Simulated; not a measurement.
# Te4Sn4, PBE: a self-consistent calculation at fixed positions

Program: an electronic-structure code (development build), plane waves with its own PAW datasets. The cell is a known structure type with other elements put in, then strained and with its atoms displaced. It was generated, and needn't be a real material.

## Input

Lengths are in Å, energies in eV and positions fractional. Keys for the starting density, mixing and convergence are left out.

```yaml
crystal:
  lattice:
    - [5.658378, 0.032752, 0.13958]
    - [0.032752, 5.820959, -0.044331]
    - [0.13958, -0.044331, 5.94478]
  atoms:
    - { symbol: Te, position: [0.179595, 0.149235, 0.153385] }
    - { symbol: Te, position: [0.393491, 0.851718, 0.646651] }
    - { symbol: Te, position: [0.62552, 0.364103, 0.887069] }
    - { symbol: Te, position: [0.836175, 0.666003, 0.361384] }
    - { symbol: Sn, position: [0.833099, 0.838923, 0.815896] }
    - { symbol: Sn, position: [0.682895, 0.138, 0.34545] }
    - { symbol: Sn, position: [0.374205, 0.674203, 0.14086] }
    - { symbol: Sn, position: [0.206614, 0.371509, 0.652558] }
kpoints:
  mp_grid: { grid: [3, 3, 3], shift: [0.0, 0.0, 0.0] }
magnetization:
  spin_polarized: false
scf:
  occupations: { method: fermi_dirac }
  lower_state_search: "off"
hamiltonian:
  pseudopotentials: { kind: paw }
  xc: pbe
basis:
  ecutwfc: 420
```

## Result

- Free energy: -52013.6370 eV per cell, -6501.7046 eV per atom (its zero depends on the PAW datasets)
- Energy extrapolated to zero smearing: -52013.5772 eV per cell
- Valence electrons: 120
- k-points at the start of the run: 14
- Spin: not polarised

Electrons near each atom are the smooth valence density's integral over a sphere (radii in Å: Te 1.40, Sn 1.40). The spheres may overlap, only waves up to 11 Å⁻¹ are summed, and the values aren't ionic charges.

| Atom | Electrons |
|---|---|
| Te 1 | 14.14 |
| Te 2 | 14.26 |
| Te 3 | 14.25 |
| Te 4 | 14.19 |
| Sn 5 | 12.27 |
| Sn 6 | 12.24 |
| Sn 7 | 12.29 |
| Sn 8 | 12.18 |

Long-wave Fourier components of the smooth valence density, as its integral over the cell times exp(-iG·r), in electrons:

| h k l | d, Å | Re | Im |
|---|---|---|---|
| 0 0 1 | 5.939 | -0.12 | -0.31 |
| 0 1 0 | 5.820 | 0.71 | 4.39 |
| 1 0 0 | 5.653 | -11.3 | 1.78 |
| 1 0 1 | 4.197 | -2.12 | -8.22 |
| 0 1 -1 | 4.189 | 0.27 | -3.38 |
| 0 1 1 | 4.125 | -5.82 | -9.88 |
| 1 1 0 | 4.080 | -4.87 | -1.34 |
| 1 -1 0 | 4.031 | 7.32 | 0.32 |
| 1 0 -1 | 3.999 | -4.68 | 3.18 |
| 1 -1 1 | 3.408 | 10.3 | -4.54 |
| 1 1 1 | 3.401 | 12.0 | -5.16 |
| 1 1 -1 | 3.326 | 22.9 | -2.82 |
| 1 -1 -1 | 3.268 | 13.7 | -5.43 |
| 0 0 2 | 2.970 | -18.7 | -1.32 |

This state isn't known to be the ground state.
